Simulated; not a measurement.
# Rh8Sn4V4, a composed functional: a self-consistent calculation at fixed positions

Program: an electronic-structure code (development build), plane waves with its own PAW datasets. The cell is strained, with displaced atoms. It was generated, and needn't be a real material.

## Input

Lengths are in Å, energies in eV and positions fractional. Keys for the starting density, mixing and convergence are left out.

```yaml
crystal:
  lattice:
    - [5.851132, 0.06551, -0.112124]
    - [0.06551, 5.748014, 0.076085]
    - [-0.142297, 0.09656, 7.309565]
  atoms:
    - { symbol: Rh, position: [0.009778, 0.510269, 0.000546] }
    - { symbol: Rh, position: [0.98166, 0.505748, 0.491695] }
    - { symbol: Rh, position: [0.51545, 0.989937, 0.996678] }
    - { symbol: Rh, position: [0.481861, 0.989388, 0.506239] }
    - { symbol: Sn, position: [0.253222, 0.260928, 0.241825] }
    - { symbol: Sn, position: [0.236739, 0.760583, 0.758881] }
    - { symbol: Sn, position: [0.754933, 0.754492, 0.254013] }
    - { symbol: Sn, position: [0.741133, 0.253682, 0.751182] }
    - { symbol: V, position: [0.246168, 0.247864, 0.765243] }
    - { symbol: V, position: [0.232997, 0.753539, 0.243921] }
    - { symbol: V, position: [0.726669, 0.753718, 0.754936] }
    - { symbol: V, position: [0.780714, 0.252455, 0.263152] }
    - { symbol: Rh, position: [0.000489, 0.009886, 0.99146] }
    - { symbol: Rh, position: [0.519506, 0.50706, 0.496731] }
    - { symbol: Rh, position: [0.505218, 0.481453, 0.998654] }
    - { symbol: Rh, position: [0.01193, 0.996809, 0.504155] }
kpoints:
  mp_grid: { grid: [3, 3, 3], shift: [0.5, 0.5, 0.5] }
magnetization:
  spin_polarized: false
scf:
  occupations: { method: fermi_dirac }
  lower_state_search: "off"
hamiltonian:
  pseudopotentials: { kind: paw }
  xc: { exchange: { rpw86: 0.35, pbe: 0.65 }, correlation: pbe }
basis:
  ecutwfc: 420
```

## Result

- Free energy: -87196.6844 eV per cell, -5449.7928 eV per atom (its zero depends on the PAW datasets)
- Energy extrapolated to zero smearing: -87196.3618 eV per cell
- Valence electrons: 244
- k-points at the start of the run: 14
- Spin: not polarised

Electrons near each atom are the smooth valence density's integral over a sphere (radii in Å: Rh 1.40, Sn 1.40, V 1.40). The spheres may overlap, only waves up to 11 Å⁻¹ are summed, and the values aren't ionic charges.

| Atom | Electrons |
|---|---|
| Rh 1 | 16.46 |
| Rh 2 | 16.44 |
| Rh 3 | 16.44 |
| Rh 4 | 16.37 |
| Sn 5 | 12.55 |
| Sn 6 | 12.61 |
| Sn 7 | 12.61 |
| Sn 8 | 12.59 |
| V 9 | 12.19 |
| V 10 | 12.18 |
| V 11 | 12.23 |
| V 12 | 12.22 |
| Rh 13 | 16.47 |
| Rh 14 | 16.39 |
| Rh 15 | 16.41 |
| Rh 16 | 16.42 |

Long-wave Fourier components of the smooth valence density, as its integral over the cell times exp(-iG·r), in electrons:

| h k l | d, Å | Re | Im |
|---|---|---|---|
| 0 0 1 | 7.303 | 2.10 | 1.11 |
| 1 0 0 | 5.847 | 2.56 | 1.46 |
| 0 1 0 | 5.745 | 0.58 | 1.73 |
| 1 0 -1 | 4.654 | -0.19 | 1.53 |
| 0 1 1 | 4.576 | 0.18 | 1.36 |
| 1 0 1 | 4.480 | -0.10 | -7.56 |
| 0 1 -1 | 4.457 | -0.01 | -6.75 |
| 1 1 0 | 4.147 | -0.03 | -4.84 |
| 1 -1 0 | 4.051 | 0.30 | -3.57 |
| 0 0 2 | 3.652 | 23.3 | 6.11 |
| 1 1 -1 | 3.619 | -2.63 | 7.10 |
| 1 -1 -1 | 3.614 | -0.05 | 4.80 |
| 1 1 1 | 3.593 | 0.04 | 9.39 |
| 1 -1 1 | 3.475 | 2.30 | 5.69 |

This state isn't known to be the ground state.
